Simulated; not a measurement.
# YH2, r2SCAN: a self-consistent calculation at fixed positions

Program: an electronic-structure code (development build), plane waves with its own PAW datasets. The cell is a known structure type with other elements put in, then strained and with its atoms displaced. It was generated, and needn't be a real material.

## Input

Lengths are in Å, energies in eV and positions fractional. Keys for the starting density, mixing and convergence are left out.

```yaml
crystal:
  lattice:
    - [-2.043634, 2.135541, 2.597618]
    - [1.98366, -2.004545, 2.441957]
    - [1.926277, 1.887189, -2.490842]
  atoms:
    - { symbol: "Y", position: [0.956595, 0.979582, 0.987469] }
    - { symbol: H, position: [0.760355, 0.262728, 0.515157] }
    - { symbol: H, position: [0.257896, 0.747173, 0.485645] }
kpoints:
  mp_grid: { grid: [6, 6, 7], shift: [0.5, 0.0, 0.5] }
magnetization:
  spin_polarized: false
scf:
  occupations: { method: fermi_dirac, width: 0.0405 }
  lower_state_search: "off"
hamiltonian:
  pseudopotentials: { kind: paw }
  xc: r2scan
basis:
  ecutwfc: 500
```

## Result

- Free energy: -3893.7299 eV per cell, -1297.9100 eV per atom (its zero depends on the PAW datasets)
- Energy extrapolated to zero smearing: -3893.7272 eV per cell
- Valence electrons: 13
- k-points at the start of the run: 126
- Spin: not polarised

Electrons near each atom are the smooth valence density's integral over a sphere (radii in Å: Y 1.40, H 0.66). The spheres may overlap, only waves up to 11 Å⁻¹ are summed, and the values aren't ionic charges.

| Atom | Electrons |
|---|---|
| Y 1 | 8.77 |
| H 2 | 0.68 |
| H 3 | 0.67 |

Long-wave Fourier components of the smooth valence density, as the integral over the cell of the density times exp(-iG·r), in electrons:

| h k l | d, Å | Re | Im |
|---|---|---|---|
| 1 0 0 | 3.220 | 5.40 | 1.51 |
| 1 0 -1 | 3.119 | 5.43 | 1.03 |
| 0 1 -1 | 3.062 | 5.20 | 0.26 |
| 0 1 0 | 3.052 | 5.12 | 0.67 |
| 1 -1 0 | 2.884 | 3.47 | 0.78 |
| 0 0 1 | 2.720 | 3.25 | 0.38 |
| 1 1 -1 | 2.517 | 2.71 | 1.47 |
| 1 -1 1 | 2.007 | 3.82 | 0.61 |
| 1 -1 -1 | 1.952 | 3.66 | 0.15 |
| 2 0 -1 | 1.948 | 3.38 | 1.12 |
| 1 1 0 | 1.866 | 3.13 | 0.88 |
| 0 2 -1 | 1.848 | 3.21 | 0.38 |
| 1 1 -2 | 1.830 | 3.11 | 0.50 |
| 2 -1 0 | 1.751 | 1.96 | 0.84 |

This state isn't known to be the ground state.
